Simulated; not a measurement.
# CaF2, a composed functional: a self-consistent calculation at fixed positions

Program: an electronic-structure code (development build), plane waves with its own PAW datasets. The cell matches entry 2300449 of the Crystallography Open Database, at 0.975 times its volume per atom.

## Input

Lengths are in Å, energies in eV and positions fractional. Keys for the starting density, mixing and convergence are left out.

```yaml
crystal:
  lattice:
    - [0.0, 2.708772, 2.708772]
    - [2.708772, 0.0, 2.708772]
    - [2.708772, 2.708772, 0.0]
  atoms:
    - { symbol: Ca, position: [0.0, 0.0, 0.0] }
    - { symbol: F, position: [0.25, 0.25, 0.25] }
    - { symbol: F, position: [0.75, 0.75, 0.75] }
kpoints:
  mp_grid: { grid: [6, 6, 6], shift: [0.0, 0.0, 0.0] }
magnetization:
  spin_polarized: false
scf:
  occupations: { method: fermi_dirac }
  lower_state_search: "off"
hamiltonian:
  pseudopotentials: { kind: paw }
  xc:
    exchange: { pbe: { weight: 1.0, kappa: 1.198, mu: 0.1467 } }
    correlation: lyp
basis:
  ecutwfc: 420
```

## Result

- Free energy: -3412.0241 eV per cell, -1137.3414 eV per atom (its zero depends on the PAW datasets)
- Energy extrapolated to zero smearing: -3412.0241 eV per cell
- Valence electrons: 24
- k-points at the start of the run: 16
- Spin: not polarised

Electrons near each atom are the smooth valence density's integral over a sphere (radii in Å: Ca 1.40, F 0.96). The spheres may overlap, only waves up to 11 Å⁻¹ are summed, and the values aren't ionic charges.

| Atom | Electrons |
|---|---|
| Ca 1 | 8.56 |
| F 2 | 6.74 |
| F 3 | 6.74 |

Long-wave Fourier components of the smooth valence density, as its integral over the cell times exp(-iG·r), in electrons:

| h k l | d, Å | Re | Im |
|---|---|---|---|
| 0 0 1 | 3.128 | 5.86 | 0.00 |
| 0 1 0 | 3.128 | 5.86 | 0.00 |
| 1 0 0 | 3.128 | 5.86 | 0.00 |
| 1 1 1 | 3.128 | 5.86 | 0.00 |
| 0 1 1 | 2.709 | -5.29 | 0.00 |
| 1 0 1 | 2.709 | -5.29 | 0.00 |
| 1 1 0 | 2.709 | -5.29 | 0.00 |
| 0 1 -1 | 1.915 | 11.0 | 0.00 |
| 1 0 -1 | 1.915 | 11.0 | 0.00 |
| 1 1 2 | 1.915 | 11.0 | 0.00 |
| 1 2 1 | 1.915 | 11.0 | 0.00 |
| 1 -1 0 | 1.915 | 11.0 | 0.00 |
| 2 1 1 | 1.915 | 11.0 | 0.00 |
| 0 1 2 | 1.633 | 2.46 | 0.00 |

This state isn't known to be the ground state.
